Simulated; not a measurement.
# Ti4O11CSr4, PBE: a self-consistent calculation at fixed positions

Program: an electronic-structure code (development build), plane waves with its own PAW datasets. The cell is a crystal's, with a point defect. It was generated, and needn't be a real material.

## Input

Lengths are in Å, energies in eV and positions fractional. Keys for the starting density, mixing and convergence are left out.

```yaml
crystal:
  lattice:
    - [3.95362342, 3.95362342, 0.0]
    - [-3.95362342, 3.95362342, 0.0]
    - [0.0, 0.0, 7.90724684]
  atoms:
    - { symbol: Ti, position: [0.0, 0.0, 0.0] }
    - { symbol: Ti, position: [0.0, 0.0, 0.5] }
    - { symbol: Ti, position: [0.5, 0.5, 0.0] }
    - { symbol: Ti, position: [0.5, 0.5, 0.5] }
    - { symbol: O, position: [0.25, 0.75, 0.0] }
    - { symbol: O, position: [0.25, 0.75, 0.5] }
    - { symbol: O, position: [0.75, 0.25, 0.0] }
    - { symbol: O, position: [0.75, 0.25, 0.5] }
    - { symbol: O, position: [0.25, 0.25, 0.0] }
    - { symbol: O, position: [0.25, 0.25, 0.5] }
    - { symbol: O, position: [0.75, 0.75, 0.0] }
    - { symbol: O, position: [0.75, 0.75, 0.5] }
    - { symbol: O, position: [0.0, 0.0, 0.25] }
    - { symbol: O, position: [0.0, 0.0, 0.75] }
    - { symbol: O, position: [0.5, 0.5, 0.25] }
    - { symbol: C, position: [0.5, 0.5, 0.75], spin: 2.0 }
    - { symbol: Sr, position: [0.5, 0.0, 0.25] }
    - { symbol: Sr, position: [0.5, 0.0, 0.75] }
    - { symbol: Sr, position: [0.0, 0.5, 0.25] }
    - { symbol: Sr, position: [0.0, 0.5, 0.75] }
kpoints:
  mp_grid: { grid: [3, 3, 3], shift: [0.5, 0.5, 0.5] }
magnetization:
  spin_polarized: true
scf:
  occupations: { method: fermi_dirac }
hamiltonian:
  pseudopotentials: { kind: paw }
  xc: pbe
basis:
  ecutwfc: 420
```

## Result

- Free energy: -30695.2452 eV per cell, -1534.7623 eV per atom (its zero depends on the PAW datasets)
- Energy extrapolated to zero smearing: -30695.2052 eV per cell
- Valence electrons: 158
- k-points at the start of the run: 6
- Spin: collinear
- Total spin moment of the cell: about 1.9 μB

Electrons near each atom are the smooth valence density's integral over a sphere (radii in Å: Ti 1.40, O 0.95, C 1.06, Sr 1.40). The spheres may overlap, only waves up to 11 Å⁻¹ are summed, and the values aren't ionic charges. The spin moments are the program's own, from other spheres that don't overlap.

| Atom | Electrons | Spin moment, μB |
|---|---|---|
| Ti 1 | 11.87 | 0.00 |
| Ti 2 | 11.87 | 0.00 |
| Ti 3 | 11.98 | 0.01 |
| Ti 4 | 11.98 | 0.01 |
| O 5 | 5.71 | 0.05 |
| O 6 | 5.71 | 0.05 |
| O 7 | 5.71 | 0.05 |
| O 8 | 5.71 | 0.05 |
| O 9 | 5.71 | 0.05 |
| O 10 | 5.71 | 0.05 |
| O 11 | 5.71 | 0.05 |
| O 12 | 5.71 | 0.05 |
| O 13 | 5.71 | 0.03 |
| O 14 | 5.71 | 0.03 |
| O 15 | 5.72 | 0.02 |
| C 16 | 3.72 | 0.75 |
| Sr 17 | 8.04 | 0.00 |
| Sr 18 | 8.06 | 0.02 |
| Sr 19 | 8.04 | 0.00 |
| Sr 20 | 8.06 | 0.02 |

Long-wave Fourier components of the smooth valence density, as its integral over the cell times exp(-iG·r), in electrons:

| h k l | d, Å | Re | Im |
|---|---|---|---|
| 0 0 1 | 7.907 | 0.00 | -2.05 |
| 0 1 0 | 5.591 | 2.01 | 0.00 |
| 1 0 0 | 5.591 | 2.01 | 0.00 |
| 0 1 1 | 4.565 | 0.00 | 2.12 |
| 0 1 -1 | 4.565 | 0.00 | -2.12 |
| 1 0 1 | 4.565 | 0.00 | 2.12 |
| 1 0 -1 | 4.565 | 0.00 | -2.12 |
| 0 0 2 | 3.954 | 32.8 | 0.00 |
| 1 1 0 | 3.954 | 28.6 | 0.00 |
| 1 -1 0 | 3.954 | 28.6 | 0.00 |
| 1 1 1 | 3.536 | 0.00 | -2.12 |
| 1 1 -1 | 3.536 | 0.00 | 2.12 |
| 1 -1 1 | 3.536 | 0.00 | -2.12 |
| 1 -1 -1 | 3.536 | 0.00 | 2.12 |

This state isn't known to be the ground state.
